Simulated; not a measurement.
# Li8O12Pr4, a composed functional: a self-consistent calculation at fixed positions

Program: an electronic-structure code (development build), plane waves with its own PAW datasets. The cell is disordered. It was generated, and needn't be a real material.

## Input

Lengths are in Å, energies in eV and positions fractional. Keys for the starting density, mixing and convergence are left out.

```yaml
crystal:
  lattice:
    - [7.053237, -0.311122, -0.312267]
    - [0.03657, 7.148386, -0.266651]
    - [0.740874, 0.843385, 6.716373]
  atoms:
    - { symbol: Li, position: [0.001992, 0.568328, 0.551798] }
    - { symbol: Li, position: [0.723812, 0.544396, 0.032206] }
    - { symbol: Li, position: [0.635248, 0.112738, 0.835715] }
    - { symbol: Li, position: [0.382539, 0.298745, 0.14348] }
    - { symbol: Li, position: [0.12118, 0.871324, 0.856583] }
    - { symbol: Li, position: [0.694368, 0.729581, 0.535913] }
    - { symbol: Li, position: [0.728299, 0.964793, 0.238642] }
    - { symbol: Li, position: [0.503924, 0.811577, 0.02179] }
    - { symbol: O, position: [0.252651, 0.643068, 0.100996] }
    - { symbol: O, position: [0.465578, 0.586681, 0.270087] }
    - { symbol: O, position: [0.924153, 0.179869, 0.647902] }
    - { symbol: O, position: [0.314936, 0.03457, 0.005224] }
    - { symbol: O, position: [0.861387, 0.744358, 0.783059] }
    - { symbol: O, position: [0.844822, 0.664677, 0.272973] }
    - { symbol: O, position: [0.450501, 0.019644, 0.560601] }
    - { symbol: O, position: [0.770215, 0.007433, 0.583912] }
    - { symbol: O, position: [0.305556, 0.212749, 0.604859] }
    - { symbol: O, position: [0.994878, 0.480123, 0.263712] }
    - { symbol: O, position: [0.243857, 0.649041, 0.354746] }
    - { symbol: O, position: [0.415099, 0.794881, 0.472814] }
    - { symbol: Pr, position: [0.997576, 0.239806, 0.000194] }
    - { symbol: Pr, position: [0.359706, 0.529995, 0.759776] }
    - { symbol: Pr, position: [0.10791, 0.97126, 0.420584] }
    - { symbol: Pr, position: [0.67524, 0.333232, 0.433328] }
kpoints:
  mp_grid: { grid: [3, 3, 3], shift: [0.5, 0.5, 0.5] }
magnetization:
  spin_polarized: false
scf:
  occupations: { method: fermi_dirac }
  lower_state_search: "off"
hamiltonian:
  pseudopotentials: { kind: paw }
  xc: { exchange: { rpbe: 0.83, pbe: 0.17 }, correlation: pbesol }
basis:
  ecutwfc: 420
```

## Result

- Free energy: -36289.0564 eV per cell, -1512.0440 eV per atom (its zero depends on the PAW datasets)
- Energy extrapolated to zero smearing: -36288.0950 eV per cell
- Valence electrons: 148
- k-points at the start of the run: 14
- Spin: not polarised

Electrons near each atom are the smooth valence density's integral over a sphere (radii in Å: Li 1.40, O 0.95, Pr 1.40). The spheres may overlap, only waves up to 11 Å⁻¹ are summed, and the values aren't ionic charges.

| Atom | Electrons |
|---|---|
| Li 1 | 2.89 |
| Li 2 | 2.78 |
| Li 3 | 2.68 |
| Li 4 | 2.64 |
| Li 5 | 2.73 |
| Li 6 | 3.15 |
| Li 7 | 2.65 |
| Li 8 | 2.81 |
| O 9 | 5.45 |
| O 10 | 5.46 |
| O 11 | 5.51 |
| O 12 | 5.49 |
| O 13 | 5.45 |
| O 14 | 5.49 |
| O 15 | 5.43 |
| O 16 | 5.50 |
| O 17 | 5.45 |
| O 18 | 5.46 |
| O 19 | 5.43 |
| O 20 | 5.49 |
| Pr 21 | 10.44 |
| Pr 22 | 10.44 |
| Pr 23 | 10.34 |
| Pr 24 | 10.41 |

Long-wave Fourier components of the smooth valence density, as its integral over the cell times exp(-iG·r), in electrons:

| h k l | d, Å | Re | Im |
|---|---|---|---|
| 0 1 0 | 7.120 | -1.68 | 3.38 |
| 1 0 0 | 7.048 | 2.44 | -9.49 |
| 0 0 1 | 6.770 | -20.5 | -5.97 |
| 0 1 1 | 5.143 | 1.16 | 10.9 |
| 1 -1 0 | 5.119 | -2.70 | 7.19 |
| 1 0 1 | 5.044 | 5.76 | -9.89 |
| 1 1 0 | 4.905 | 10.9 | -6.05 |
| 1 0 -1 | 4.735 | 8.00 | -4.47 |
| 0 1 -1 | 4.699 | -18.2 | -15.2 |
| 1 1 1 | 4.189 | -15.7 | -9.54 |
| 1 -1 -1 | 4.121 | 9.39 | -3.18 |
| 1 -1 1 | 4.047 | -3.23 | 16.2 |
| 1 1 -1 | 3.786 | 1.41 | -0.74 |
| 0 2 0 | 3.560 | 2.08 | -18.9 |

This state isn't known to be the ground state.
